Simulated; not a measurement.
# Li2Nb2O5F, PBE: a self-consistent calculation at fixed positions

Program: an electronic-structure code (development build), plane waves with its own PAW datasets. The cell is a crystal's, with a point defect. It was generated, and needn't be a real material.

## Input

Lengths are in Å, energies in eV and positions fractional. Keys for the starting density, mixing and convergence are left out.

```yaml
crystal:
  lattice:
    - [2.653776, 4.573515, -0.03168]
    - [-2.615965, 4.551685, -0.004512]
    - [-2.653513, 1.490763, 4.832458]
  atoms:
    - { symbol: Li, position: [0.385873, 0.221568, 0.179113] }
    - { symbol: Li, position: [0.627025, 0.761372, 0.872955] }
    - { symbol: Nb, position: [0.141254, 0.696853, 0.45715] }
    - { symbol: Nb, position: [0.834017, 0.307391, 0.569543] }
    - { symbol: O, position: [0.52978, 0.236219, 0.699668] }
    - { symbol: O, position: [0.22859, 0.837135, 0.707641] }
    - { symbol: O, position: [0.929027, 0.534036, 0.666452] }
    - { symbol: O, position: [0.441696, 0.802262, 0.256927] }
    - { symbol: F, position: [0.802526, 0.114613, 0.317315] }
    - { symbol: O, position: [0.06063, 0.487214, 0.303276] }
kpoints:
  mp_grid: { grid: [4, 5, 4], shift: [0.5, 0.5, 0.0] }
magnetization:
  spin_polarized: false
scf:
  occupations: { method: gaussian, width: 0.1152 }
  lower_state_search: "off"
hamiltonian:
  pseudopotentials: { kind: paw }
  xc: pbe
basis:
  ecutwfc: 420
```

## Result

- Free energy: -13166.3392 eV per cell, -1316.6339 eV per atom (its zero depends on the PAW datasets)
- Energy extrapolated to zero smearing: -13166.3177 eV per cell
- Valence electrons: 69
- k-points at the start of the run: 40
- Spin: not polarised

Electrons near each atom are the smooth valence density's integral over a sphere (radii in Å: Li 1.40, Nb 1.40, O 0.95, F 0.96). The spheres may overlap, only waves up to 11 Å⁻¹ are summed, and the values aren't ionic charges.

| Atom | Electrons |
|---|---|
| Li 1 | 3.20 |
| Li 2 | 2.92 |
| Nb 3 | 12.85 |
| Nb 4 | 12.26 |
| O 5 | 5.81 |
| O 6 | 5.74 |
| O 7 | 5.95 |
| O 8 | 5.68 |
| F 9 | 6.92 |
| O 10 | 5.79 |

Long-wave Fourier components of the smooth valence density, as its integral over the cell times exp(-iG·r), in electrons:

| h k l | d, Å | Re | Im |
|---|---|---|---|
| 0 0 1 | 4.825 | -25.8 | -0.16 |
| 1 1 0 | 4.361 | 7.74 | 1.83 |
| 1 0 0 | 4.350 | 9.24 | 0.75 |
| 0 1 1 | 4.344 | 10.5 | -1.54 |
| 1 0 -1 | 3.893 | -10.2 | -0.70 |
| 1 1 1 | 3.846 | -6.32 | -1.41 |
| 0 1 0 | 3.842 | -5.91 | 1.09 |
| 1 1 -1 | 2.846 | -11.0 | -4.08 |
| 0 1 2 | 2.838 | -12.3 | 3.94 |
| 1 0 1 | 2.821 | -13.1 | -2.18 |
| 2 1 0 | 2.644 | 3.56 | 2.43 |
| 1 -1 -1 | 2.635 | 2.05 | 1.92 |
| 1 2 1 | 2.625 | 1.87 | -2.08 |
| 1 0 -2 | 2.461 | 4.94 | -0.05 |

This state isn't known to be the ground state.
